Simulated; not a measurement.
# Ho6Cu12, PBE: a self-consistent calculation at fixed positions

Program: an electronic-structure code (development build), plane waves with its own PAW datasets. The cell is a slab in vacuum. It was generated, and needn't be a real material.

## Input

Lengths are in Å, energies in eV and positions fractional. Keys for the starting density, mixing and convergence are left out.

```yaml
crystal:
  lattice:
    - [5.339205, 0.0, 0.0]
    - [-1.168723, -5.176427, 0.0]
    - [0.0, 0.0, 26.113375]
  atoms:
    - { symbol: Ho, position: [0.665022, 0.87026, 0.076364] }
    - { symbol: Ho, position: [0.393909, 0.076033, 0.218365] }
    - { symbol: Ho, position: [0.15293, 0.35728, 0.348911] }
    - { symbol: Ho, position: [0.066006, 0.437192, 0.064055] }
    - { symbol: Ho, position: [0.877874, 0.702271, 0.202688] }
    - { symbol: Ho, position: [0.542275, 0.937418, 0.34611] }
    - { symbol: Cu, position: [0.171947, 0.930824, 0.012778] }
    - { symbol: Cu, position: [0.901718, 0.228835, 0.166128] }
    - { symbol: Cu, position: [0.67614, 0.467869, 0.293262] }
    - { symbol: Cu, position: [0.566943, 0.300182, 0.018559] }
    - { symbol: Cu, position: [0.318026, 0.596445, 0.154518] }
    - { symbol: Cu, position: [0.047147, 0.853353, 0.305332] }
    - { symbol: Cu, position: [0.596764, 0.347114, 0.120781] }
    - { symbol: Cu, position: [0.312284, 0.605635, 0.251356] }
    - { symbol: Cu, position: [0.074997, 0.835767, 0.389442] }
    - { symbol: Cu, position: [0.195151, 0.879268, 0.116818] }
    - { symbol: Cu, position: [0.920894, 0.218548, 0.250845] }
    - { symbol: Cu, position: [0.65108, 0.458761, 0.393167] }
kpoints:
  mp_grid: { grid: [4, 4, 1], shift: [0.0, 0.0, 0.0] }
magnetization:
  spin_polarized: false
scf:
  occupations: { method: fermi_dirac }
  lower_state_search: "off"
hamiltonian:
  pseudopotentials: { kind: paw }
  xc: pbe
basis:
  ecutwfc: 420
```

## Result

- Free energy: -147401.0473 eV per cell, -8188.9471 eV per atom (its zero depends on the PAW datasets)
- Energy extrapolated to zero smearing: -147398.9645 eV per cell
- Valence electrons: 354
- k-points at the start of the run: 10
- Spin: not polarised

Electrons near each atom are the smooth valence density's integral over a sphere (radii in Å: Ho 1.40, Cu 1.40). The spheres may overlap, only waves up to 11 Å⁻¹ are summed, and the values aren't ionic charges.

| Atom | Electrons |
|---|---|
| Ho 1 | 18.99 |
| Ho 2 | 19.08 |
| Ho 3 | 19.01 |
| Ho 4 | 19.03 |
| Ho 5 | 19.09 |
| Ho 6 | 19.02 |
| Cu 7 | 18.28 |
| Cu 8 | 18.85 |
| Cu 9 | 18.70 |
| Cu 10 | 18.33 |
| Cu 11 | 19.09 |
| Cu 12 | 18.86 |
| Cu 13 | 18.71 |
| Cu 14 | 18.75 |
| Cu 15 | 18.57 |
| Cu 16 | 18.96 |
| Cu 17 | 18.85 |
| Cu 18 | 18.35 |

Long-wave Fourier components of the smooth valence density, as the integral over the cell of the density times exp(-iG·r), in electrons:

| h k l | d, Å | Re | Im |
|---|---|---|---|
| 0 0 1 | 26.113 | 68.4 | -251 |
| 0 0 2 | 13.057 | -60.3 | -31.9 |
| 0 0 3 | 8.704 | 43.9 | -37.3 |
| 0 0 4 | 6.528 | -26.0 | -41.4 |
| 0 0 5 | 5.223 | 19.3 | 5.37 |
| 1 0 0 | 5.208 | 12.7 | -11.8 |
| 0 1 0 | 5.176 | -11.9 | 3.53 |
| 1 0 1 | 5.107 | -11.7 | -24.3 |
| 1 0 -1 | 5.107 | -0.83 | 4.44 |
| 0 1 1 | 5.078 | 13.4 | 2.32 |
| 0 1 -1 | 5.078 | 1.30 | -27.2 |
| 1 0 2 | 4.838 | -19.1 | 2.99 |
| 1 0 -2 | 4.838 | -10.5 | -6.34 |
| 0 1 2 | 4.812 | 3.46 | -3.71 |

This state isn't known to be the ground state. Spin polarisation was switched off, and a magnetic state may lie much lower.
